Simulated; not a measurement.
# Sb4As4Ca2, BLYP: a self-consistent calculation at fixed positions

Program: an electronic-structure code (development build), plane waves with its own PAW datasets. The cell is a slab in vacuum. It was generated, and needn't be a real material.

## Input

Lengths are in Å, energies in eV and positions fractional. Keys for the starting density, mixing and convergence are left out.

```yaml
crystal:
  lattice:
    - [4.265457, 0.0, 0.0]
    - [-0.167035, -18.848534, 0.0]
    - [0.0, 0.0, 12.704943]
  atoms:
    - { symbol: Sb, position: [0.134912, 0.18134, 0.155176] }
    - { symbol: Sb, position: [0.567979, 0.669468, 0.038502] }
    - { symbol: Sb, position: [0.145345, 0.344868, 0.150222] }
    - { symbol: Sb, position: [0.600409, 0.835004, 0.053328] }
    - { symbol: As, position: [0.072984, 0.606123, 0.146904] }
    - { symbol: As, position: [0.603251, 0.100692, 0.046674] }
    - { symbol: As, position: [0.026377, 0.914784, 0.145226] }
    - { symbol: As, position: [0.592583, 0.394506, 0.041886] }
    - { symbol: Ca, position: [0.605343, 0.007783, 0.244184] }
    - { symbol: Ca, position: [0.725891, 0.506693, 0.225244] }
kpoints:
  mp_grid: { grid: [4, 1, 1], shift: [0.0, 0.5, 0.0] }
magnetization:
  spin_polarized: false
scf:
  occupations: { method: fermi_dirac }
  lower_state_search: "off"
hamiltonian:
  pseudopotentials: { kind: paw }
  xc: blyp
basis:
  ecutwfc: 420
```

## Result

- Free energy: -49116.5355 eV per cell, -4911.6535 eV per atom (its zero depends on the PAW datasets)
- Energy extrapolated to zero smearing: -49116.4211 eV per cell
- Valence electrons: 140
- k-points at the start of the run: 3
- Spin: not polarised

Electrons near each atom are the smooth valence density's integral over a sphere (radii in Å: Sb 1.40, As 1.40, Ca 1.40). The spheres may overlap, only waves up to 11 Å⁻¹ are summed, and the values aren't ionic charges.

| Atom | Electrons |
|---|---|
| Sb 1 | 12.92 |
| Sb 2 | 12.92 |
| Sb 3 | 13.06 |
| Sb 4 | 12.93 |
| As 5 | 13.98 |
| As 6 | 13.71 |
| As 7 | 13.93 |
| As 8 | 13.89 |
| Ca 9 | 8.37 |
| Ca 10 | 8.43 |

Long-wave Fourier components of the smooth valence density, as its integral over the cell times exp(-iG·r), in electrons:

| h k l | d, Å | Re | Im |
|---|---|---|---|
| 0 1 0 | 18.849 | -0.38 | -1.26 |
| 0 0 1 | 12.705 | 92.2 | -81.9 |
| 0 1 1 | 10.535 | -6.37 | 2.07 |
| 0 1 -1 | 10.535 | 3.63 | 3.03 |
| 0 2 0 | 9.424 | 7.41 | 0.01 |
| 0 2 1 | 7.569 | -5.75 | -10.7 |
| 0 2 -1 | 7.569 | -5.33 | 12.9 |
| 0 0 2 | 6.353 | 12.2 | -82.4 |
| 0 3 0 | 6.283 | 6.42 | 1.09 |
| 0 1 2 | 6.020 | -3.35 | 9.30 |
| 0 1 -2 | 6.020 | 1.95 | 7.48 |
| 0 3 1 | 5.632 | 17.6 | -11.2 |
| 0 3 -1 | 5.632 | -9.84 | -5.01 |
| 0 2 2 | 5.268 | -15.3 | 3.89 |

This state isn't known to be the ground state.
